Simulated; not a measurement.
# Ge3Mn, r2SCAN: a self-consistent calculation at fixed positions

Program: an electronic-structure code (development build), plane waves with its own PAW datasets. The cell is a known structure type with other elements put in, at an estimated volume. It was generated, and needn't be a real material.

## Input

Lengths are in Å, energies in eV and positions fractional. Keys for the starting density, mixing and convergence are left out.

```yaml
crystal:
  lattice:
    - [3.985415, 0.0, 0.0]
    - [0.0, 3.985415, 0.0]
    - [0.0, 0.0, 3.985415]
  atoms:
    - { symbol: Ge, position: [0.0, 0.5, 0.5] }
    - { symbol: Ge, position: [0.5, 0.0, 0.5] }
    - { symbol: Ge, position: [0.5, 0.5, 0.0] }
    - { symbol: Mn, position: [0.0, 0.0, 0.0] }
kpoints:
  mp_grid: { grid: [5, 5, 5], shift: [0.5, 0.5, 0.5] }
magnetization:
  spin_polarized: false
scf:
  occupations: { method: gaussian, width: 0.0104 }
  lower_state_search: "off"
hamiltonian:
  pseudopotentials: { kind: paw }
  xc: r2scan
basis:
  ecutwfc: 500
```

## Result

- Free energy: -16809.2538 eV per cell, -4202.3135 eV per atom (its zero depends on the PAW datasets)
- Energy extrapolated to zero smearing: -16809.2537 eV per cell
- Valence electrons: 57
- k-points at the start of the run: 10
- Spin: not polarised

Electrons near each atom are the smooth valence density's integral over a sphere (radii in Å: Ge 1.40, Mn 1.40). The spheres may overlap, only waves up to 11 Å⁻¹ are summed, and the values aren't ionic charges.

| Atom | Electrons |
|---|---|
| Ge 1 | 12.87 |
| Ge 2 | 12.87 |
| Ge 3 | 12.87 |
| Mn 4 | 14.31 |

Long-wave Fourier components of the smooth valence density, as its integral over the cell times exp(-iG·r), in electrons:

| h k l | d, Å | Re | Im |
|---|---|---|---|
| 0 0 1 | 3.985 | 0.99 | 0.00 |
| 0 1 0 | 3.985 | 0.99 | 0.00 |
| 1 0 0 | 3.985 | 0.99 | 0.00 |
| 0 1 1 | 2.818 | 0.67 | 0.00 |
| 0 1 -1 | 2.818 | 0.67 | 0.00 |
| 1 0 1 | 2.818 | 0.67 | 0.00 |
| 1 0 -1 | 2.818 | 0.67 | 0.00 |
| 1 1 0 | 2.818 | 0.67 | 0.00 |
| 1 -1 0 | 2.818 | 0.67 | 0.00 |
| 1 1 1 | 2.301 | 32.9 | 0.00 |
| 1 1 -1 | 2.301 | 32.9 | 0.00 |
| 1 -1 1 | 2.301 | 32.9 | 0.00 |
| 1 -1 -1 | 2.301 | 32.9 | 0.00 |
| 0 0 2 | 1.993 | 29.2 | 0.00 |

This state isn't known to be the ground state.
